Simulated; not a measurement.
# Nb2Cr2F12, a composed functional: a self-consistent calculation at fixed positions

Program: an electronic-structure code (development build), plane waves with its own PAW datasets. The cell is a slab in vacuum. It was generated, and needn't be a real material.

## Input

Lengths are in Å, energies in eV and positions fractional. Keys for the starting density, mixing and convergence are left out.

```yaml
crystal:
  lattice:
    - [5.501434, 0.0, 0.0]
    - [2.926059, -5.157082, 0.0]
    - [0.0, 0.0, 25.20514395]
  atoms:
    - { symbol: Nb, position: [0.825337, 0.757148, 0.43125331] }
    - { symbol: Nb, position: [0.520474, 0.337456, 0.61664333] }
    - { symbol: Cr, position: [0.471147, 0.40749, 0.33723275] }
    - { symbol: Cr, position: [0.136819, 0.044995, 0.52995571] }
    - { symbol: F, position: [0.961298, 0.908931, 0.47680943] }
    - { symbol: F, position: [0.704691, 0.459158, 0.64825428] }
    - { symbol: F, position: [0.127351, 0.623249, 0.38750256] }
    - { symbol: F, position: [0.87787, 0.138024, 0.57736815] }
    - { symbol: F, position: [0.670824, 0.598226, 0.38706296] }
    - { symbol: F, position: [0.32687, 0.186258, 0.56288385] }
    - { symbol: F, position: [0.471258, 0.905667, 0.47137343] }
    - { symbol: F, position: [0.218265, 0.43766, 0.66276725] }
    - { symbol: F, position: [0.994185, 0.422014, 0.46154229] }
    - { symbol: F, position: [0.691718, 0.0245, 0.65434807] }
    - { symbol: F, position: [0.688346, 0.034071, 0.38877117] }
    - { symbol: F, position: [0.400965, 0.666556, 0.5700822] }
kpoints:
  mp_grid: { grid: [4, 4, 1], shift: [0.0, 0.5, 0.0] }
magnetization:
  spin_polarized: false
scf:
  occupations: { method: fermi_dirac }
  lower_state_search: "off"
hamiltonian:
  pseudopotentials: { kind: paw }
  xc:
    exchange: { pbe: { weight: 1.0, kappa: 0.652, mu: 0.1433 } }
    correlation: pbe
efield:
  axis: 3
  dipole_correction: true
  amplitude: -0.273
basis:
  ecutwfc: 420
```

## Result

- Free energy: -25307.6995 eV per cell, -1581.7312 eV per atom (its zero depends on the PAW datasets)
- Energy extrapolated to zero smearing: -25307.2547 eV per cell
- Valence electrons: 138
- k-points at the start of the run: 8
- Spin: not polarised

Electrons near each atom are the smooth valence density's integral over a sphere (radii in Å: Nb 1.40, Cr 1.40, F 0.96). The spheres may overlap, only waves up to 11 Å⁻¹ are summed, and the values aren't ionic charges.

| Atom | Electrons |
|---|---|
| Nb 1 | 13.03 |
| Nb 2 | 12.58 |
| Cr 3 | 12.75 |
| Cr 4 | 14.06 |
| F 5 | 6.80 |
| F 6 | 6.83 |
| F 7 | 6.80 |
| F 8 | 6.84 |
| F 9 | 6.74 |
| F 10 | 6.74 |
| F 11 | 6.72 |
| F 12 | 6.70 |
| F 13 | 6.73 |
| F 14 | 6.71 |
| F 15 | 6.80 |
| F 16 | 6.68 |

Long-wave Fourier components of the smooth valence density, as its integral over the cell times exp(-iG·r), in electrons:

| h k l | d, Å | Re | Im |
|---|---|---|---|
| 0 0 1 | 25.205 | -109 | 2.82 |
| 0 0 2 | 12.603 | 43.7 | -2.90 |
| 0 0 3 | 8.402 | 14.0 | -0.25 |
| 0 0 4 | 6.301 | -33.0 | 3.89 |
| 0 1 0 | 5.157 | -4.12 | -7.62 |
| 0 1 1 | 5.052 | 11.2 | 7.91 |
| 0 1 -1 | 5.052 | -20.8 | -3.57 |
| 0 0 5 | 5.041 | 17.3 | -4.16 |
| 1 1 0 | 4.922 | 7.32 | 16.2 |
| 1 1 1 | 4.831 | 1.53 | -0.68 |
| 1 1 -1 | 4.831 | -8.11 | -11.3 |
| 1 0 0 | 4.785 | -10.0 | 7.16 |
| 0 1 2 | 4.773 | -3.40 | 0.98 |
| 0 1 -2 | 4.773 | 50.0 | 16.5 |

This state isn't known to be the ground state.
